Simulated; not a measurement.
# O8Ta2In2, PBE: a self-consistent calculation at fixed positions

Program: an electronic-structure code (development build), plane waves with its own PAW datasets. The cell is a slab in vacuum. It was generated, and needn't be a real material.

## Input

Lengths are in Å, energies in eV and positions fractional. Keys for the starting density, mixing and convergence are left out.

```yaml
crystal:
  lattice:
    - [5.689647, 0.0, 0.0]
    - [-0.078004, -4.804211, 0.0]
    - [0.0, 0.0, 17.622545]
  atoms:
    - { symbol: O, position: [0.131003, 0.218627, 0.120489] }
    - { symbol: O, position: [0.147616, 0.724634, 0.207133] }
    - { symbol: O, position: [0.892494, 0.754068, 0.066068] }
    - { symbol: O, position: [0.910618, 0.19518, 0.260294] }
    - { symbol: O, position: [0.429795, 0.240703, 0.256637] }
    - { symbol: O, position: [0.40418, 0.71172, 0.07286] }
    - { symbol: O, position: [0.619312, 0.685026, 0.218833] }
    - { symbol: O, position: [0.617786, 0.264908, 0.109328] }
    - { symbol: Ta, position: [0.66394, 0.49603, 0.023358] }
    - { symbol: Ta, position: [0.342134, 0.470312, 0.166385] }
    - { symbol: In, position: [0.180739, 0.985539, 0.022785] }
    - { symbol: In, position: [0.840052, 0.970717, 0.16813] }
kpoints:
  mp_grid: { grid: [3, 4, 1], shift: [0.5, 0.5, 0.0] }
magnetization:
  spin_polarized: false
scf:
  occupations: { method: methfessel_paxton, width: 0.0151 }
  lower_state_search: "off"
hamiltonian:
  pseudopotentials: { kind: paw }
  xc: pbe
basis:
  ecutwfc: 420
```

## Result

- Free energy: -35590.7447 eV per cell, -2965.8954 eV per atom (its zero depends on the PAW datasets)
- Energy extrapolated to zero smearing: -35590.7443 eV per cell
- Valence electrons: 100
- k-points at the start of the run: 6
- Spin: not polarised

Electrons near each atom are the smooth valence density's integral over a sphere (radii in Å: O 0.95, Ta 1.40, In 1.40). The spheres may overlap, only waves up to 11 Å⁻¹ are summed, and the values aren't ionic charges.

| Atom | Electrons |
|---|---|
| O 1 | 5.82 |
| O 2 | 5.69 |
| O 3 | 5.74 |
| O 4 | 5.30 |
| O 5 | 5.36 |
| O 6 | 5.77 |
| O 7 | 5.52 |
| O 8 | 5.75 |
| Ta 9 | 11.40 |
| Ta 10 | 12.17 |
| In 11 | 11.66 |
| In 12 | 11.84 |

Long-wave Fourier components of the smooth valence density, as its integral over the cell times exp(-iG·r), in electrons:

| h k l | d, Å | Re | Im |
|---|---|---|---|
| 0 0 1 | 17.622 | 59.2 | -62.2 |
| 0 0 2 | 8.811 | -2.56 | -51.4 |
| 0 0 3 | 5.874 | -10.6 | -9.19 |
| 1 0 0 | 5.689 | -2.11 | -0.84 |
| 1 0 1 | 5.414 | -1.15 | -0.02 |
| 1 0 -1 | 5.414 | -1.09 | -2.61 |
| 0 1 0 | 4.804 | -0.08 | 0.55 |
| 1 0 2 | 4.779 | -1.07 | -0.28 |
| 1 0 -2 | 4.779 | 1.15 | -1.70 |
| 0 1 1 | 4.635 | -2.91 | 5.43 |
| 0 1 -1 | 4.635 | 2.21 | 4.72 |
| 0 0 4 | 4.406 | 10.8 | -0.87 |
| 0 1 2 | 4.218 | 3.84 | 8.00 |
| 0 1 -2 | 4.218 | -3.25 | 5.41 |

This state isn't known to be the ground state.
